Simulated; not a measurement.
# V2Zr2SiB, r2SCAN: a self-consistent calculation at fixed positions

Program: an electronic-structure code (development build), plane waves with its own PAW datasets. The cell is a crystal's, with a point defect. It was generated, and needn't be a real material.

## Input

Lengths are in Å, energies in eV and positions fractional. Keys for the starting density, mixing and convergence are left out.

```yaml
crystal:
  lattice:
    - [3.632733, 0.002113, -0.018478]
    - [0.002113, 3.618795, -0.012672]
    - [-0.036065, -0.024734, 7.156857]
  atoms:
    - { symbol: V, position: [0.988925, 0.002942, 0.019124] }
    - { symbol: V, position: [0.45346, 0.522236, 0.008763] }
    - { symbol: Zr, position: [0.423066, 0.997739, 0.622985] }
    - { symbol: Zr, position: [0.971738, 0.464381, 0.398125] }
    - { symbol: Si, position: [0.465837, 0.962616, 0.254816] }
    - { symbol: B, position: [0.055878, 0.515473, 0.743953] }
kpoints:
  mp_grid: { grid: [5, 5, 3], shift: [0.5, 0.5, 0.5] }
magnetization:
  spin_polarized: false
scf:
  occupations: { method: fermi_dirac }
  lower_state_search: "off"
hamiltonian:
  pseudopotentials: { kind: paw }
  xc: r2scan
basis:
  ecutwfc: 500
```

## Result

- Free energy: -15021.6810 eV per cell, -2503.6135 eV per atom (its zero depends on the PAW datasets)
- Energy extrapolated to zero smearing: -15021.5994 eV per cell
- Valence electrons: 57
- k-points at the start of the run: 38
- Spin: not polarised

Electrons near each atom are the smooth valence density's integral over a sphere (radii in Å: V 1.40, Zr 1.40, Si 1.40, B 1.15). The spheres may overlap, only waves up to 11 Å⁻¹ are summed, and the values aren't ionic charges.

| Atom | Electrons |
|---|---|
| V 1 | 12.35 |
| V 2 | 12.38 |
| Zr 3 | 10.14 |
| Zr 4 | 10.19 |
| Si 5 | 3.91 |
| B 6 | 2.66 |

Long-wave Fourier components of the smooth valence density, as its integral over the cell times exp(-iG·r), in electrons:

| h k l | d, Å | Re | Im |
|---|---|---|---|
| 0 0 1 | 7.157 | 7.64 | -1.64 |
| 1 0 0 | 3.633 | 1.14 | -5.26 |
| 0 1 0 | 3.619 | 0.14 | 0.27 |
| 0 0 2 | 3.578 | 17.2 | -3.66 |
| 1 0 -1 | 3.252 | -3.76 | 4.87 |
| 0 1 -1 | 3.238 | 1.19 | -2.63 |
| 1 0 1 | 3.226 | 2.27 | -6.25 |
| 0 1 1 | 3.220 | -0.22 | 6.93 |
| 1 1 0 | 2.565 | 4.40 | -2.50 |
| 1 -1 0 | 2.562 | 3.20 | 2.07 |
| 1 0 -2 | 2.562 | 4.17 | -8.56 |
| 0 1 -2 | 2.553 | -2.07 | 10.3 |
| 1 0 2 | 2.536 | -2.16 | 6.52 |
| 0 1 2 | 2.536 | 0.34 | -9.50 |

This state isn't known to be the ground state.
